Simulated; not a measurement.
# Fe2Cl2O2, PBE: a self-consistent calculation at fixed positions

Program: an electronic-structure code (development build), plane waves with its own PAW datasets. The cell is strained, with displaced atoms. It was generated, and needn't be a real material.

## Input

Lengths are in Å, energies in eV and positions fractional. Keys for the starting density, mixing and convergence are left out.

```yaml
crystal:
  lattice:
    - [4.113014, -0.069213, 0.094633]
    - [-0.144963, 8.012064, 0.202765]
    - [0.082666, 0.084569, 3.214591]
  atoms:
    - { symbol: Fe, position: [0.258606, 0.124731, 0.764807], spin: 4, spin_axis: [0.0257, 0.02629, 0.99932] }
    - { symbol: Fe, position: [0.780408, 0.894489, 0.236799], spin: -4, spin_axis: [0.0257, 0.02629, 0.99932] }
    - { symbol: Cl, position: [0.216575, 0.324041, 0.28387] }
    - { symbol: Cl, position: [0.71146, 0.647482, 0.741295] }
    - { symbol: O, position: [0.27541, 0.907876, 0.253906] }
    - { symbol: O, position: [0.749565, 0.013956, 0.810088] }
kpoints:
  mp_grid: { grid: [5, 3, 6], shift: [0.0, 0.0, 0.0] }
magnetization:
  noncollinear: true
  spin_orbit: false
scf:
  occupations: { method: fermi_dirac, width: 0.0253 }
hamiltonian:
  pseudopotentials: { kind: paw }
  xc: pbe
basis:
  ecutwfc: 420
```

## Result

- Free energy: -12253.9988 eV per cell, -2042.3331 eV per atom (its zero depends on the PAW datasets)
- Energy extrapolated to zero smearing: -12253.9921 eV per cell
- Valence electrons: 58
- k-points at the start of the run: 46
- Spin: spinor wavefunctions
- Total spin moment of the cell: about (0.0, 0.0, 0.3) μB

Electrons near each atom are the smooth valence density's integral over a sphere (radii in Å: Fe 1.40, Cl 1.28, O 0.95). The spheres may overlap, only waves up to 11 Å⁻¹ are summed, and the values aren't ionic charges. The spin moments are the program's own, under a smooth weight round each atom that overlaps its neighbours', so an atom can show some of a neighbour's spin and they needn't add up to the total.

| Atom | Electrons | Spin moment (x, y, z), μB |
|---|---|---|
| Fe 1 | 15.24 | 0.09, 0.09, 3.47 |
| Fe 2 | 16.26 | -0.08, -0.08, -3.21 |
| Cl 3 | 6.27 | 0.01, 0.01, 0.27 |
| Cl 4 | 6.13 | 0.00, 0.00, -0.15 |
| O 5 | 5.52 | 0.00, 0.00, -0.11 |
| O 6 | 5.76 | -0.01, -0.01, -0.50 |

Long-wave Fourier components of the smooth valence density, as its integral over the cell times exp(-iG·r), in electrons:

| h k l | d, Å | Re | Im |
|---|---|---|---|
| 0 1 0 | 8.000 | 26.3 | 0.81 |
| 1 0 0 | 4.107 | 0.78 | -0.31 |
| 0 2 0 | 4.000 | 5.97 | 2.54 |
| 1 -1 0 | 3.710 | 21.4 | 1.13 |
| 1 1 0 | 3.600 | -19.2 | 0.75 |
| 0 0 1 | 3.208 | 2.62 | -0.18 |
| 0 1 1 | 3.034 | 15.2 | -0.91 |
| 0 1 -1 | 2.925 | -8.17 | 1.17 |
| 1 -2 0 | 2.920 | 11.2 | 3.00 |
| 1 2 0 | 2.814 | -11.2 | 9.26 |
| 0 3 0 | 2.667 | -2.74 | 6.64 |
| 1 0 1 | 2.592 | 7.45 | -1.15 |
| 0 2 1 | 2.570 | 31.0 | -0.34 |
| 1 1 1 | 2.480 | 10.6 | -1.75 |

This state isn't known to be the ground state.
